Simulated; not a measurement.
# O2RhCr, a composed functional: a self-consistent calculation at fixed positions

Program: an electronic-structure code (development build), plane waves with its own PAW datasets. The cell is a known structure type with other elements put in, at an estimated volume. It was generated, and needn't be a real material.

## Input

Lengths are in Å, energies in eV and positions fractional. Keys for the starting density, mixing and convergence are left out.

```yaml
crystal:
  lattice:
    - [1.396088, 2.418095, 0.0]
    - [-1.396088, 2.418095, 0.0]
    - [0.0, -1.61206, 5.765694]
  atoms:
    - { symbol: O, position: [0.125, 0.125, 0.375] }
    - { symbol: O, position: [0.875, 0.875, 0.625] }
    - { symbol: Rh, position: [0.0, 0.0, 0.0] }
    - { symbol: Cr, position: [0.5, 0.5, 0.5] }
kpoints:
  mp_grid: { grid: [7, 7, 3], shift: [0.0, 0.0, 0.5] }
magnetization:
  spin_polarized: false
scf:
  occupations: { method: fermi_dirac }
  lower_state_search: "off"
hamiltonian:
  pseudopotentials: { kind: paw }
  xc:
    exchange: { pbe: { weight: 1.0, kappa: 1.12, mu: 0.2789 } }
    correlation: pbe
basis:
  ecutwfc: 420
```

## Result

- Free energy: -10994.9133 eV per cell, -2748.7283 eV per atom (its zero depends on the PAW datasets)
- Energy extrapolated to zero smearing: -10994.8031 eV per cell
- Valence electrons: 43
- k-points at the start of the run: 44
- Spin: not polarised

Electrons near each atom are the smooth valence density's integral over a sphere (radii in Å: O 0.95, Rh 1.40, Cr 1.40). The spheres may overlap, only waves up to 11 Å⁻¹ are summed, and the values aren't ionic charges.

| Atom | Electrons |
|---|---|
| O 1 | 6.03 |
| O 2 | 6.03 |
| Rh 3 | 16.17 |
| Cr 4 | 16.87 |

Long-wave Fourier components of the smooth valence density, as its integral over the cell times exp(-iG·r), in electrons:

| h k l | d, Å | Re | Im |
|---|---|---|---|
| 0 0 1 | 5.766 | -5.21 | 0.00 |
| 0 0 2 | 2.883 | 19.6 | 0.00 |
| 1 0 0 | 2.395 | 5.86 | 0.00 |
| 0 1 0 | 2.395 | 5.86 | 0.00 |
| 1 1 -1 | 2.395 | 5.86 | 0.00 |
| 1 0 -1 | 2.329 | 15.9 | 0.00 |
| 0 1 -1 | 2.329 | 15.9 | 0.00 |
| 1 1 0 | 2.329 | 15.9 | 0.00 |
| 1 0 1 | 2.111 | 7.70 | 0.00 |
| 0 1 1 | 2.111 | 7.70 | 0.00 |
| 1 1 -2 | 2.111 | 7.70 | 0.00 |
| 0 1 -2 | 1.982 | -4.24 | 0.00 |
| 1 0 -2 | 1.982 | -4.24 | 0.00 |
| 1 1 1 | 1.982 | -4.24 | 0.00 |

This state isn't known to be the ground state.
